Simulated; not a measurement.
# CeP2O6H2, a composed functional: a self-consistent calculation at fixed positions

Program: an electronic-structure code (development build), plane waves with its own PAW datasets. The cell is strained, with displaced atoms. It was generated, and needn't be a real material.

## Input

Lengths are in Å, energies in eV and positions fractional. Keys for the starting density, mixing and convergence are left out.

```yaml
crystal:
  lattice:
    - [2.817483, 5.021296, -0.044799]
    - [-2.990394, 5.121126, -0.033845]
    - [-0.010807, -0.044798, 5.565558]
  atoms:
    - { symbol: Ce, position: [0.002555, 0.996916, 0.495065] }
    - { symbol: P, position: [0.661404, 0.676834, 0.194166] }
    - { symbol: P, position: [0.329464, 0.33411, 0.809152] }
    - { symbol: O, position: [0.813533, 0.818878, 0.269126] }
    - { symbol: O, position: [0.354658, 0.830366, 0.281155] }
    - { symbol: O, position: [0.827109, 0.367429, 0.276902] }
    - { symbol: O, position: [0.641932, 0.185359, 0.73148] }
    - { symbol: O, position: [0.188026, 0.189908, 0.718903] }
    - { symbol: O, position: [0.184398, 0.635836, 0.722689] }
    - { symbol: H, position: [0.666093, 0.663225, 0.943983] }
    - { symbol: H, position: [0.33699, 0.334773, 0.051049] }
kpoints:
  mp_grid: { grid: [4, 4, 3], shift: [0.5, 0.0, 0.5] }
magnetization:
  spin_polarized: false
scf:
  occupations: { method: gaussian, width: 0.0133 }
  lower_state_search: "off"
hamiltonian:
  pseudopotentials: { kind: paw }
  xc: { exchange: pbe, correlation: none }
basis:
  ecutwfc: 420
```

## Result

- Free energy: -11365.3438 eV per cell, -1033.2131 eV per atom (its zero depends on the PAW datasets)
- Energy extrapolated to zero smearing: -11365.3438 eV per cell
- Valence electrons: 60
- k-points at the start of the run: 24
- Spin: not polarised

Electrons near each atom are the smooth valence density's integral over a sphere (radii in Å: Ce 1.40, P 1.39, O 0.95, H 0.66). The spheres may overlap, only waves up to 11 Å⁻¹ are summed, and the values aren't ionic charges.

| Atom | Electrons |
|---|---|
| Ce 1 | 9.40 |
| P 2 | 7.71 |
| P 3 | 7.93 |
| O 4 | 5.88 |
| O 5 | 5.84 |
| O 6 | 5.76 |
| O 7 | 5.80 |
| O 8 | 5.89 |
| O 9 | 5.79 |
| H 10 | 0.78 |
| H 11 | 0.82 |

Long-wave Fourier components of the smooth valence density, as its integral over the cell times exp(-iG·r), in electrons:

| h k l | d, Å | Re | Im |
|---|---|---|---|
| 0 0 1 | 5.565 | -9.80 | -0.22 |
| 0 1 0 | 5.114 | 6.04 | -0.08 |
| 1 1 0 | 5.069 | 5.27 | -0.06 |
| 1 0 0 | 4.965 | 6.14 | -0.46 |
| 1 1 -1 | 3.777 | 6.33 | 0.22 |
| 0 1 -1 | 3.773 | -21.8 | 0.80 |
| 0 1 1 | 3.757 | 6.14 | -1.04 |
| 1 0 -1 | 3.726 | -21.4 | 1.37 |
| 1 1 1 | 3.718 | -21.8 | 1.11 |
| 1 0 1 | 3.684 | 5.48 | 0.13 |
| 1 2 0 | 2.965 | 0.69 | 0.21 |
| 1 -1 0 | 2.903 | 0.06 | -0.10 |
| 2 1 0 | 2.878 | 0.17 | -0.16 |
| 0 0 2 | 2.783 | -20.9 | 0.33 |

This state isn't known to be the ground state.
